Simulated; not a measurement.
# Si2Ca2O3PrCr, r2SCAN +U: a self-consistent calculation at fixed positions

Program: an electronic-structure code (development build), plane waves with its own PAW datasets. The cell is a stack of two films. It was generated, and needn't be a real material.

## Input

Lengths are in Å, energies in eV and positions fractional. Keys for the starting density, mixing and convergence are left out.

```yaml
crystal:
  lattice:
    - [3.898939, 0.080567, -0.036312]
    - [0.087591, 4.091711, 0.021246]
    - [-0.094307, 0.050754, 9.910311]
  atoms:
    - { symbol: Si, position: [0.840458, 0.612961, 0.374652] }
    - { symbol: Si, position: [0.275117, 0.63388, 0.231085] }
    - { symbol: Ca, position: [0.744588, 0.138371, 0.120505] }
    - { symbol: Ca, position: [0.286773, 0.125776, 0.469476] }
    - { symbol: O, position: [0.088976, 0.621542, 0.69414] }
    - { symbol: O, position: [0.104498, 0.077008, 0.86681] }
    - { symbol: O, position: [0.576717, 0.156086, 0.693731] }
    - { symbol: Pr, position: [0.616207, 0.632892, 0.869075] }
    - { symbol: Cr, position: [0.030154, 0.168963, 0.687626] }
kpoints:
  mp_grid: { grid: [5, 5, 2], shift: [0.5, 0.5, 0.0] }
magnetization:
  spin_polarized: false
scf:
  occupations: { method: cold, width: 0.1152 }
hamiltonian:
  pseudopotentials: { kind: paw }
  xc: r2scan
  hubbard:
    projectors: all-electron-ortho-atomic
    sites:
      - { species: Cr, l: d, u: 4.21, j: 0.68 }
      - { species: Pr, l: f, u: 5.03, j: 0.96 }
basis:
  ecutwfc: 500
```

## Result

- Free energy: -16954.9200 eV per cell, -1883.8800 eV per atom (its zero depends on the PAW datasets)
- Energy extrapolated to zero smearing: -16954.9195 eV per cell
- Valence electrons: 73
- k-points at the start of the run: 26
- Spin: not polarised

Electrons near each atom are the smooth valence density's integral over a sphere (radii in Å: Si 1.40, Ca 1.40, O 0.95, Pr 1.40, Cr 1.40). The spheres may overlap, only waves up to 11 Å⁻¹ are summed, and the values aren't ionic charges.

| Atom | Electrons |
|---|---|
| Si 1 | 3.41 |
| Si 2 | 3.41 |
| Ca 3 | 8.49 |
| Ca 4 | 8.65 |
| O 5 | 5.68 |
| O 6 | 5.67 |
| O 7 | 5.76 |
| Pr 8 | 10.27 |
| Cr 9 | 14.59 |

Eigenvalues of the Hubbard occupation matrices (for one spin):

- Pr 8 4f: 0.01 0.01 0.01 0.03 0.03 0.05 0.99
- Cr 9 3d: 0.16 0.22 0.27 0.77 0.92

Long-wave Fourier components of the smooth valence density, as its integral over the cell times exp(-iG·r), in electrons:

| h k l | d, Å | Re | Im |
|---|---|---|---|
| 0 0 1 | 9.909 | -1.76 | 22.1 |
| 0 0 2 | 4.954 | -13.0 | -3.77 |
| 0 1 0 | 4.089 | 10.4 | -14.3 |
| 1 0 0 | 3.896 | 7.91 | -0.73 |
| 0 1 1 | 3.794 | 2.03 | 8.24 |
| 0 1 -1 | 3.765 | -7.38 | 4.15 |
| 1 0 -1 | 3.650 | -7.62 | 3.03 |
| 1 0 1 | 3.602 | -0.57 | 19.8 |
| 0 0 3 | 3.303 | 0.00 | -9.36 |
| 0 1 2 | 3.171 | -10.0 | -4.25 |
| 0 1 -2 | 3.137 | 13.9 | 6.86 |
| 1 0 -2 | 3.091 | -11.5 | 4.34 |
| 1 0 2 | 3.034 | -3.52 | -8.78 |
| 1 1 0 | 2.882 | 2.46 | -8.26 |

This state isn't known to be the ground state.
